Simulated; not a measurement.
# In2CdSe4, HSE06: a self-consistent calculation at fixed positions

Program: an electronic-structure code (development build), plane waves with its own PAW datasets. The cell is a known structure type with other elements put in, then strained and with its atoms displaced. It was generated, and needn't be a real material.

## Input

Lengths are in Å, energies in eV and positions fractional. Keys for the starting density, mixing and convergence are left out.

```yaml
crystal:
  lattice:
    - [-0.064784, 5.987198, -0.006498]
    - [5.83311, -0.064784, 0.079314]
    - [2.804874, 2.967703, -5.917104]
  atoms:
    - { symbol: In, position: [0.508237, 0.514256, 0.992985] }
    - { symbol: In, position: [0.762594, 0.255275, 0.499431] }
    - { symbol: Cd, position: [0.011062, 0.983373, 0.004881] }
    - { symbol: Se, position: [0.39057, 0.380419, 0.742005] }
    - { symbol: Se, position: [0.608698, 0.118996, 0.269601] }
    - { symbol: Se, position: [0.8625, 0.871514, 0.758323] }
    - { symbol: Se, position: [0.142987, 0.626555, 0.248062] }
kpoints:
  mp_grid: { grid: [2, 2, 2], shift: [0, 0, 0] }
magnetization:
  spin_polarized: false
scf:
  occupations: { method: fermi_dirac }
hamiltonian:
  pseudopotentials: { kind: paw }
  xc: hse06
basis:
  ecutwfc: 420
```

## Result

The hybrid ran on the mesh above. Its free energy and density were then corrected to a 4×4×3 mesh, by adding the change that a PBE run showed between the two meshes.

- Free energy: -41348.0606 eV per cell, -5906.8658 eV per atom (its zero depends on the PAW datasets)
- Valence electrons: 110
- k-points at the start of the run: 8
- Spin: not polarised

Electrons near each atom are the smooth valence density's integral over a sphere (radii in Å: In 1.40, Cd 1.40, Se 1.40). The spheres may overlap, only waves up to 11 Å⁻¹ are summed, and the values aren't ionic charges.

| Atom | Electrons |
|---|---|
| In 1 | 11.58 |
| In 2 | 11.55 |
| Cd 3 | 18.78 |
| Se 4 | 15.13 |
| Se 5 | 15.05 |
| Se 6 | 15.19 |
| Se 7 | 15.15 |

Long-wave Fourier components of the smooth valence density, as its integral over the cell times exp(-iG·r), in electrons:

| h k l | d, Å | Re | Im |
|---|---|---|---|
| 0 0 1 | 5.952 | 16.1 | -0.04 |
| 1 0 1 | 5.352 | 4.42 | -11.9 |
| 1 0 0 | 5.344 | 3.66 | 9.42 |
| 0 1 0 | 5.293 | 6.27 | -6.65 |
| 0 1 1 | 5.181 | 6.62 | 13.4 |
| 1 -1 0 | 4.223 | 15.7 | -1.58 |
| 1 1 1 | 4.132 | 15.7 | -0.60 |
| 1 -1 1 | 3.478 | 33.1 | 45.0 |
| 1 1 0 | 3.423 | 31.3 | 45.4 |
| 1 -1 -1 | 3.411 | 31.8 | -49.3 |
| 1 1 2 | 3.366 | 28.0 | -48.4 |
| 0 1 -1 | 3.322 | 6.17 | 13.7 |
| 1 0 2 | 3.310 | 5.89 | 5.60 |
| 1 0 -1 | 3.305 | 10.8 | -8.13 |

This state isn't known to be the ground state.
